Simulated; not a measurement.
# TmAsNi4, revPBE: a self-consistent calculation at fixed positions

Program: an electronic-structure code (development build), plane waves with its own PAW datasets. The cell is a known structure type with other elements put in, then strained and with its atoms displaced. It was generated, and needn't be a real material.

## Input

Lengths are in Å, energies in eV and positions fractional. Keys for the starting density, mixing and convergence are left out.

```yaml
crystal:
  lattice:
    - [0.004668, 3.424762, 3.360159]
    - [3.368983, 0.080806, 3.28402]
    - [3.420943, 3.400584, 0.028846]
  atoms:
    - { symbol: Tm, position: [0.753371, 0.755618, 0.743509] }
    - { symbol: As, position: [0.008208, 0.983046, 0.013662] }
    - { symbol: Ni, position: [0.368818, 0.371532, 0.375541] }
    - { symbol: Ni, position: [0.884445, 0.379415, 0.367812] }
    - { symbol: Ni, position: [0.38112, 0.372503, 0.881505] }
    - { symbol: Ni, position: [0.380883, 0.869056, 0.377306] }
kpoints:
  mp_grid: { grid: [5, 5, 5], shift: [0.0, 0.0, 0.5] }
magnetization:
  spin_polarized: false
scf:
  occupations: { method: cold, width: 0.0477 }
  lower_state_search: "off"
hamiltonian:
  pseudopotentials: { kind: paw }
  xc: revpbe
basis:
  ecutwfc: 420
```

## Result

- Free energy: -41153.7730 eV per cell, -6858.9622 eV per atom (its zero depends on the PAW datasets)
- Energy extrapolated to zero smearing: -41153.7793 eV per cell
- Valence electrons: 110
- k-points at the start of the run: 63
- Spin: not polarised

Electrons near each atom are the smooth valence density's integral over a sphere (radii in Å: Tm 1.40, As 1.40, Ni 1.38). The spheres may overlap, only waves up to 11 Å⁻¹ are summed, and the values aren't ionic charges.

| Atom | Electrons |
|---|---|
| Tm 1 | 21.28 |
| As 2 | 14.10 |
| Ni 3 | 18.05 |
| Ni 4 | 18.06 |
| Ni 5 | 18.05 |
| Ni 6 | 18.07 |

Long-wave Fourier components of the smooth valence density, as its integral over the cell times exp(-iG·r), in electrons:

| h k l | d, Å | Re | Im |
|---|---|---|---|
| 1 1 1 | 3.920 | -8.24 | 4.89 |
| 1 0 0 | 3.914 | -9.25 | -4.21 |
| 0 0 1 | 3.874 | -9.91 | -5.12 |
| 0 1 0 | 3.796 | -9.54 | -1.90 |
| 0 1 1 | 3.392 | -6.64 | 0.13 |
| 1 0 1 | 3.371 | -7.29 | -1.79 |
| 1 1 0 | 3.306 | -7.78 | 1.55 |
| 1 1 2 | 2.412 | 22.1 | -0.35 |
| 2 1 1 | 2.398 | 22.0 | -2.97 |
| 1 0 -1 | 2.385 | 21.9 | 0.91 |
| 1 -1 0 | 2.371 | 21.7 | -0.30 |
| 1 2 1 | 2.351 | 21.6 | -2.66 |
| 0 1 -1 | 2.324 | 21.3 | -1.28 |
| 2 1 2 | 2.055 | 22.5 | 25.3 |

This state isn't known to be the ground state.
